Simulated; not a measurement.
# Se4Rh2Ni, r2SCAN: a self-consistent calculation at fixed positions

Program: an electronic-structure code (development build), plane waves with its own PAW datasets. The cell matches entry 4344329 of the Crystallography Open Database, at 1.027 times its volume per atom.

## Input

Lengths are in Å, energies in eV and positions fractional. Keys for the starting density, mixing and convergence are left out.

```yaml
crystal:
  lattice:
    - [0.0, 3.681865, 0.0]
    - [6.214301, -1.840932, 0.0]
    - [3.010854, 0.0, -5.577757]
  atoms:
    - { symbol: Se, position: [0.118, 0.236, 0.545] }
    - { symbol: Se, position: [0.882, 0.764, 0.455] }
    - { symbol: Se, position: [0.634, 0.268, 0.019] }
    - { symbol: Se, position: [0.366, 0.732, 0.981] }
    - { symbol: Rh, position: [0.734, 0.468, 0.288] }
    - { symbol: Rh, position: [0.266, 0.532, 0.712] }
    - { symbol: Ni, position: [0.0, 0.0, 0.0] }
kpoints:
  mp_grid: { grid: [5, 4, 3], shift: [0.5, 0.5, 0.0] }
magnetization:
  spin_polarized: false
scf:
  occupations: { method: gaussian, width: 0.0772 }
  lower_state_search: "off"
hamiltonian:
  pseudopotentials: { kind: paw }
  xc: r2scan
basis:
  ecutwfc: 500
```

## Result

- Free energy: -40591.1706 eV per cell, -5798.7387 eV per atom (its zero depends on the PAW datasets)
- Energy extrapolated to zero smearing: -40591.1632 eV per cell
- Valence electrons: 116
- k-points at the start of the run: 30
- Spin: not polarised

Electrons near each atom are the smooth valence density's integral over a sphere (radii in Å: Se 1.40, Rh 1.40, Ni 1.38). The spheres may overlap, only waves up to 11 Å⁻¹ are summed, and the values aren't ionic charges.

| Atom | Electrons |
|---|---|
| Se 1 | 15.15 |
| Se 2 | 15.15 |
| Se 3 | 15.10 |
| Se 4 | 15.10 |
| Rh 5 | 16.40 |
| Rh 6 | 16.40 |
| Ni 7 | 17.58 |

Long-wave Fourier components of the smooth valence density, as its integral over the cell times exp(-iG·r), in electrons:

| h k l | d, Å | Re | Im |
|---|---|---|---|
| 0 0 1 | 5.578 | 10.3 | 0.00 |
| 0 1 0 | 5.468 | -12.9 | 0.00 |
| 0 1 1 | 5.389 | 16.3 | 0.00 |
| 1 0 0 | 3.489 | 13.7 | 0.00 |
| 1 -1 0 | 3.489 | 13.7 | 0.00 |
| 0 1 -1 | 3.215 | 15.7 | 0.00 |
| 1 -1 -1 | 3.183 | 11.6 | 0.00 |
| 1 0 1 | 3.183 | 11.6 | 0.00 |
| 0 1 2 | 3.167 | 17.4 | 0.00 |
| 0 2 1 | 3.107 | 18.5 | 0.00 |
| 0 0 2 | 2.789 | 32.8 | 0.00 |
| 1 0 -1 | 2.775 | -39.6 | 0.00 |
| 1 -1 1 | 2.775 | -39.6 | 0.00 |
| 0 2 0 | 2.734 | -8.73 | 0.00 |

This state isn't known to be the ground state.
